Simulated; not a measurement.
# Ag2Cr2Se4, a composed functional: a self-consistent calculation at fixed positions

Program: an electronic-structure code (development build), plane waves with its own PAW datasets. The cell is strained, with displaced atoms. It was generated, and needn't be a real material.

## Input

Lengths are in Å, energies in eV and positions fractional. Keys for the starting density, mixing and convergence are left out.

```yaml
crystal:
  lattice:
    - [5.419046, 3.058017, 0.216796]
    - [-1.802347, 3.051085, 0.009679]
    - [0.197036, -1.898819, 6.874019]
  atoms:
    - { symbol: Ag, position: [0.069542, 0.208568, 0.454287] }
    - { symbol: Ag, position: [0.572604, 0.72835, 0.44791] }
    - { symbol: Cr, position: [0.000368, 0.996739, 0.004668] }
    - { symbol: Cr, position: [0.495461, 0.493219, 0.003936] }
    - { symbol: Se, position: [0.127842, 0.39846, 0.796403] }
    - { symbol: Se, position: [0.633042, 0.878336, 0.794569] }
    - { symbol: Se, position: [0.352123, 0.088056, 0.17335] }
    - { symbol: Se, position: [0.860147, 0.602911, 0.173404] }
kpoints:
  mp_grid: { grid: [3, 5, 3], shift: [0.0, 0.0, 0.0] }
magnetization:
  spin_polarized: false
scf:
  occupations: { method: fermi_dirac }
  lower_state_search: "off"
hamiltonian:
  pseudopotentials: { kind: paw }
  xc: { exchange: { rpw86: 0.48, slater: 0.52 }, correlation: vwn5 }
basis:
  ecutwfc: 420
```

## Result

- Free energy: -43721.8618 eV per cell, -5465.2327 eV per atom (its zero depends on the PAW datasets)
- Energy extrapolated to zero smearing: -43721.6738 eV per cell
- Valence electrons: 130
- k-points at the start of the run: 23
- Spin: not polarised

Electrons near each atom are the smooth valence density's integral over a sphere (radii in Å: Ag 1.40, Cr 1.40, Se 1.40). The spheres may overlap, only waves up to 11 Å⁻¹ are summed, and the values aren't ionic charges.

| Atom | Electrons |
|---|---|
| Ag 1 | 18.09 |
| Ag 2 | 18.07 |
| Cr 3 | 13.79 |
| Cr 4 | 13.70 |
| Se 5 | 15.24 |
| Se 6 | 15.20 |
| Se 7 | 15.37 |
| Se 8 | 15.36 |

Long-wave Fourier components of the smooth valence density, as its integral over the cell times exp(-iG·r), in electrons:

| h k l | d, Å | Re | Im |
|---|---|---|---|
| 0 0 1 | 6.902 | 14.3 | -8.99 |
| 1 0 0 | 6.205 | 1.06 | -0.22 |
| 1 0 -1 | 4.810 | 0.50 | -1.02 |
| 1 0 1 | 4.441 | -0.20 | -0.49 |
| 0 0 2 | 3.451 | 9.59 | 8.17 |
| 0 1 0 | 3.437 | 1.35 | 2.17 |
| 0 1 -1 | 3.426 | -2.00 | 2.17 |
| 1 0 -2 | 3.124 | 1.04 | 0.38 |
| 2 0 0 | 3.102 | 28.7 | -20.2 |
| 1 -1 0 | 3.057 | 31.9 | 20.0 |
| 1 1 -1 | 3.001 | 24.6 | 22.8 |
| 1 -1 1 | 2.998 | -30.6 | -28.3 |
| 1 1 0 | 2.959 | -29.5 | -27.2 |
| 2 0 -1 | 2.919 | -32.1 | 24.6 |

This state isn't known to be the ground state.
